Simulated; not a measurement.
# SbFe2Li3O6, a composed functional: a self-consistent calculation at fixed positions

Program: an electronic-structure code (development build), plane waves with its own PAW datasets. The cell is a known structure type with other elements put in, at an estimated volume. It was generated, and needn't be a real material.

## Input

Lengths are in Å, energies in eV and positions fractional. Keys for the starting density, mixing and convergence are left out.

```yaml
crystal:
  lattice:
    - [2.596964, 4.493528, 0.0]
    - [2.596964, -4.493528, 0.0]
    - [1.741982, 0.0, -4.866497]
  atoms:
    - { symbol: Sb, position: [0.0, 0.0, 0.0] }
    - { symbol: Fe, position: [0.3337, 0.6663, 0.0] }
    - { symbol: Fe, position: [0.6663, 0.3337, 0.0] }
    - { symbol: Li, position: [0.164, 0.836, 0.5] }
    - { symbol: Li, position: [0.836, 0.164, 0.5] }
    - { symbol: Li, position: [0.5, 0.5, 0.5] }
    - { symbol: O, position: [0.7632, 0.7632, 0.771] }
    - { symbol: O, position: [0.2368, 0.2368, 0.229] }
    - { symbol: O, position: [0.4083, 0.0873, 0.7717] }
    - { symbol: O, position: [0.9127, 0.5917, 0.2283] }
    - { symbol: O, position: [0.5917, 0.9127, 0.2283] }
    - { symbol: O, position: [0.0873, 0.4083, 0.7717] }
kpoints:
  mp_grid: { grid: [4, 4, 4], shift: [0.0, 0.0, 0.0] }
magnetization:
  spin_polarized: false
scf:
  occupations: { method: tetrahedron }
  lower_state_search: "off"
hamiltonian:
  pseudopotentials: { kind: paw }
  xc: { exchange: { rpw86: 0.72, rpbe: 0.28 }, correlation: lda }
basis:
  ecutwfc: 420
```

## Result

- Free energy: -19744.6840 eV per cell, -1645.3903 eV per atom (its zero depends on the PAW datasets)
- Valence electrons: 92
- k-points at the start of the run: 24
- Spin: not polarised

Electrons near each atom are the smooth valence density's integral over a sphere (radii in Å: Sb 1.40, Fe 1.40, Li 1.40, O 0.95). The spheres may overlap, only waves up to 11 Å⁻¹ are summed, and the values aren't ionic charges.

| Atom | Electrons |
|---|---|
| Sb 1 | 13.92 |
| Fe 2 | 15.97 |
| Fe 3 | 15.97 |
| Li 4 | 3.07 |
| Li 5 | 3.07 |
| Li 6 | 3.11 |
| O 7 | 5.79 |
| O 8 | 5.79 |
| O 9 | 5.77 |
| O 10 | 5.77 |
| O 11 | 5.77 |
| O 12 | 5.77 |

Long-wave Fourier components of the smooth valence density, as its integral over the cell times exp(-iG·r), in electrons:

| h k l | d, Å | Re | Im |
|---|---|---|---|
| 0 0 1 | 4.867 | 36.6 | 0.00 |
| 1 -1 0 | 4.494 | -0.61 | 0.00 |
| 0 1 0 | 4.295 | -1.33 | 0.00 |
| 1 0 0 | 4.295 | -1.33 | 0.00 |
| 0 1 1 | 3.832 | -1.78 | 0.00 |
| 1 0 1 | 3.832 | -1.78 | 0.00 |
| 1 -1 1 | 3.301 | -2.53 | 0.00 |
| 1 -1 -1 | 3.301 | -2.53 | 0.00 |
| 0 1 -1 | 2.831 | -3.31 | 0.00 |
| 1 0 -1 | 2.831 | -3.31 | 0.00 |
| 1 1 1 | 2.558 | 19.3 | 0.00 |
| 1 -2 0 | 2.554 | 23.8 | 0.00 |
| 2 -1 0 | 2.554 | 23.8 | 0.00 |
| 0 1 2 | 2.451 | -3.21 | 0.00 |

This state isn't known to be the ground state.
